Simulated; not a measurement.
# Sr4Pd4In2, PBE: a self-consistent calculation at fixed positions

Program: an electronic-structure code (development build), plane waves with its own PAW datasets. The cell is a known structure type with other elements put in, then strained and with its atoms displaced. It was generated, and needn't be a real material.

## Input

Lengths are in Å, energies in eV and positions fractional. Keys for the starting density, mixing and convergence are left out.

```yaml
crystal:
  lattice:
    - [-5.480968, -0.07165, 3.059687]
    - [5.556898, 0.084599, 3.190529]
    - [0.154857, 8.17974, 3.141802]
  atoms:
    - { symbol: Sr, position: [0.348952, 0.652214, 0.079885] }
    - { symbol: Sr, position: [0.765511, 0.429668, 0.876131] }
    - { symbol: Sr, position: [0.413568, 0.571845, 0.567016] }
    - { symbol: Sr, position: [0.155681, 0.012918, 0.402736] }
    - { symbol: Pd, position: [0.74176, 0.085883, 0.24081] }
    - { symbol: Pd, position: [0.297686, 0.941465, 0.766373] }
    - { symbol: Pd, position: [0.802252, 0.001451, 0.748043] }
    - { symbol: Pd, position: [0.746713, 0.571399, 0.259094] }
    - { symbol: In, position: [0.014076, 0.06062, 0.967472] }
    - { symbol: In, position: [0.70578, 0.19636, 0.50443] }
kpoints:
  mp_grid: { grid: [4, 4, 3], shift: [0.5, 0.0, 0.5] }
magnetization:
  spin_polarized: false
scf:
  occupations: { method: fermi_dirac }
  lower_state_search: "off"
hamiltonian:
  pseudopotentials: { kind: paw }
  xc: pbe
basis:
  ecutwfc: 420
```

## Result

- Free energy: -53269.4538 eV per cell, -5326.9454 eV per atom (its zero depends on the PAW datasets)
- Energy extrapolated to zero smearing: -53269.3554 eV per cell
- Valence electrons: 138
- k-points at the start of the run: 24
- Spin: not polarised

Electrons near each atom are the smooth valence density's integral over a sphere (radii in Å: Sr 1.40, Pd 1.40, In 1.40). The spheres may overlap, only waves up to 11 Å⁻¹ are summed, and the values aren't ionic charges.

| Atom | Electrons |
|---|---|
| Sr 1 | 8.02 |
| Sr 2 | 8.01 |
| Sr 3 | 8.02 |
| Sr 4 | 8.01 |
| Pd 5 | 17.23 |
| Pd 6 | 17.24 |
| Pd 7 | 17.35 |
| Pd 8 | 17.15 |
| In 9 | 11.57 |
| In 10 | 11.67 |

Long-wave Fourier components of the smooth valence density, as its integral over the cell times exp(-iG·r), in electrons:

| h k l | d, Å | Re | Im |
|---|---|---|---|
| 0 0 1 | 8.171 | 0.07 | 3.21 |
| 1 -1 0 | 5.516 | -4.46 | 6.48 |
| 0 1 1 | 5.235 | -1.52 | 29.8 |
| 0 1 0 | 5.180 | 32.6 | -4.29 |
| 1 0 0 | 5.128 | 1.23 | 31.6 |
| 1 0 1 | 5.096 | 32.9 | -3.13 |
| 1 -1 -1 | 4.633 | 8.60 | 6.58 |
| 1 -1 1 | 4.513 | 4.07 | -0.59 |
| 0 0 2 | 4.085 | -28.4 | 8.01 |
| 0 1 2 | 3.902 | -11.1 | -1.49 |
| 1 0 -1 | 3.849 | -9.28 | -5.64 |
| 0 1 -1 | 3.835 | 3.23 | -15.7 |
| 1 0 2 | 3.808 | -1.54 | -12.4 |
| 1 -1 -2 | 3.329 | -13.4 | 2.13 |

This state isn't known to be the ground state.
